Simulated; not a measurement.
# Sn3GeZn4Ba2, a composed functional: a self-consistent calculation at fixed positions

Program: an electronic-structure code (development build), plane waves with its own PAW datasets. The cell is a crystal's, with a point defect. It was generated, and needn't be a real material.

## Input

Lengths are in Å, energies in eV and positions fractional. Keys for the starting density, mixing and convergence are left out.

```yaml
crystal:
  lattice:
    - [4.600408, 0.01949, -0.080199]
    - [0.01949, 4.461114, 0.041493]
    - [-0.193744, 0.100238, 11.127447]
  atoms:
    - { symbol: Sn, position: [0.003689, 0.512841, 0.86627] }
    - { symbol: Ge, position: [0.477139, 0.96505, 0.143158] }
    - { symbol: Zn, position: [0.016371, 0.480293, 0.634012] }
    - { symbol: Zn, position: [0.531611, 0.987459, 0.360956] }
    - { symbol: Ba, position: [0.023301, 0.445893, 0.245356] }
    - { symbol: Ba, position: [0.522774, 0.969162, 0.771602] }
    - { symbol: Sn, position: [0.99886, 0.013508, 0.509689] }
    - { symbol: Sn, position: [0.507614, 0.516709, 0.489542] }
    - { symbol: Zn, position: [0.024931, 0.008725, 0.987251] }
    - { symbol: Zn, position: [0.564146, 0.573759, 0.017048] }
kpoints:
  mp_grid: { grid: [4, 4, 2], shift: [0.0, 0.0, 0.0] }
magnetization:
  spin_polarized: false
scf:
  occupations: { method: fermi_dirac }
  lower_state_search: "off"
hamiltonian:
  pseudopotentials: { kind: paw }
  xc:
    exchange: { pbe: { weight: 1.0, kappa: 0.806, mu: 0.1037 } }
    correlation: lda
basis:
  ecutwfc: 420
```

## Result

- Free energy: -47199.0348 eV per cell, -4719.9035 eV per atom (its zero depends on the PAW datasets)
- Energy extrapolated to zero smearing: -47199.0011 eV per cell
- Valence electrons: 124
- k-points at the start of the run: 20
- Spin: not polarised

Electrons near each atom are the smooth valence density's integral over a sphere (radii in Å: Sn 1.40, Ge 1.40, Zn 1.40, Ba 1.40). The spheres may overlap, only waves up to 11 Å⁻¹ are summed, and the values aren't ionic charges.

| Atom | Electrons |
|---|---|
| Sn 1 | 12.57 |
| Ge 2 | 13.07 |
| Zn 3 | 11.45 |
| Zn 4 | 11.49 |
| Ba 5 | 7.44 |
| Ba 6 | 7.46 |
| Sn 7 | 12.43 |
| Sn 8 | 12.40 |
| Zn 9 | 11.30 |
| Zn 10 | 11.32 |

Long-wave Fourier components of the smooth valence density, as its integral over the cell times exp(-iG·r), in electrons:

| h k l | d, Å | Re | Im |
|---|---|---|---|
| 0 0 1 | 11.121 | 0.16 | -1.37 |
| 0 0 2 | 5.561 | 23.1 | 0.50 |
| 1 0 0 | 4.598 | 0.06 | 1.98 |
| 0 1 0 | 4.460 | 2.04 | 6.26 |
| 1 0 -1 | 4.303 | -0.40 | -23.5 |
| 1 0 1 | 4.198 | -0.24 | 23.6 |
| 0 1 1 | 4.167 | 2.39 | -11.6 |
| 0 1 -1 | 4.114 | 1.24 | 23.8 |
| 0 0 3 | 3.707 | -5.08 | 1.22 |
| 1 0 -2 | 3.606 | 5.76 | 1.76 |
| 0 1 2 | 3.511 | -0.77 | 4.73 |
| 1 0 2 | 3.484 | -0.76 | 3.79 |
| 0 1 -2 | 3.448 | -0.92 | 2.62 |
| 1 1 0 | 3.216 | -11.6 | -13.3 |

This state isn't known to be the ground state.
